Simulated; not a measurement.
# Sb2Ca2Cu2, a composed functional: a self-consistent calculation at fixed positions

Program: an electronic-structure code (development build), plane waves with its own PAW datasets. The cell is a crystal's, with a point defect. It was generated, and needn't be a real material.

## Input

Lengths are in Å, energies in eV and positions fractional. Keys for the starting density, mixing and convergence are left out.

```yaml
crystal:
  lattice:
    - [4.403503, -0.003388, 0.059202]
    - [-2.204685, 3.786705, 0.034136]
    - [0.108348, 0.134693, 8.441422]
  atoms:
    - { symbol: Sb, position: [0.041067, 0.019726, 0.960349], spin: 0.0 }
    - { symbol: Ca, position: [0.010778, 0.068461, 0.513497], spin: 0.0 }
    - { symbol: Sb, position: [0.373427, 0.715484, 0.780736], spin: 0.0 }
    - { symbol: Ca, position: [0.66896, 0.345978, 0.240685], spin: 0.0 }
    - { symbol: Cu, position: [0.340769, 0.71824, 0.250297], spin: 1.0 }
    - { symbol: Cu, position: [0.709138, 0.355601, 0.751092], spin: -1.0 }
kpoints:
  mp_grid: { grid: [3, 3, 1], shift: [0, 0, 0] }
magnetization:
  spin_polarized: true
scf:
  occupations: { method: fermi_dirac }
hamiltonian:
  pseudopotentials: { kind: paw }
  xc:
    exchange: pbe
    correlation: pbe
    exx: [{ coeff: 0.249, omega: 0.442 }, { coeff: 0.109 }]
basis:
  ecutwfc: 420
```

## Result

The hybrid ran on the mesh above. Its free energy and density were then corrected to a 5×5×2 mesh, by adding the change that a PBE run showed between the two meshes.

- Free energy: -29859.1559 eV per cell, -4976.5260 eV per atom (its zero depends on the PAW datasets)
- Valence electrons: 88
- k-points at the start of the run: 5
- Spin: collinear
- Total spin moment of the cell: about -0.4 μB

Electrons near each atom are the smooth valence density's integral over a sphere (radii in Å: Sb 1.40, Ca 1.40, Cu 1.40). The spheres may overlap, only waves up to 11 Å⁻¹ are summed, and the values aren't ionic charges. The spin moments are the program's own, from other spheres that don't overlap.

| Atom | Electrons | Spin moment, μB |
|---|---|---|
| Sb 1 | 13.09 | -0.01 |
| Ca 2 | 8.37 | -0.04 |
| Sb 3 | 13.28 | -0.02 |
| Ca 4 | 8.64 | -0.03 |
| Cu 5 | 18.53 | -0.02 |
| Cu 6 | 18.72 | -0.02 |

Long-wave Fourier components of the smooth valence density, as the integral over the cell of the density times exp(-iG·r), in electrons:

| h k l | d, Å | Re | Im |
|---|---|---|---|
| 0 0 1 | 8.436 | 7.66 | 8.69 |
| 0 0 2 | 4.218 | -33.6 | 7.74 |
| 1 -1 0 | 3.809 | -13.3 | 2.26 |
| 1 0 0 | 3.802 | -6.55 | -2.91 |
| 0 1 0 | 3.784 | -2.62 | 3.92 |
| 1 0 1 | 3.518 | -13.5 | 0.56 |
| 0 1 1 | 3.495 | 16.7 | 0.67 |
| 1 -1 1 | 3.480 | 12.2 | -0.30 |
| 1 -1 -1 | 3.463 | -7.02 | -4.37 |
| 1 0 -1 | 3.416 | 16.7 | -6.43 |
| 0 1 -1 | 3.411 | -10.2 | 4.95 |
| 1 0 2 | 2.881 | 35.8 | -2.11 |
| 0 1 2 | 2.864 | 25.0 | -6.39 |
| 1 -1 2 | 2.836 | 35.3 | 2.01 |

This state isn't known to be the ground state. The atoms' spin moments are those before the correction to the finer mesh.
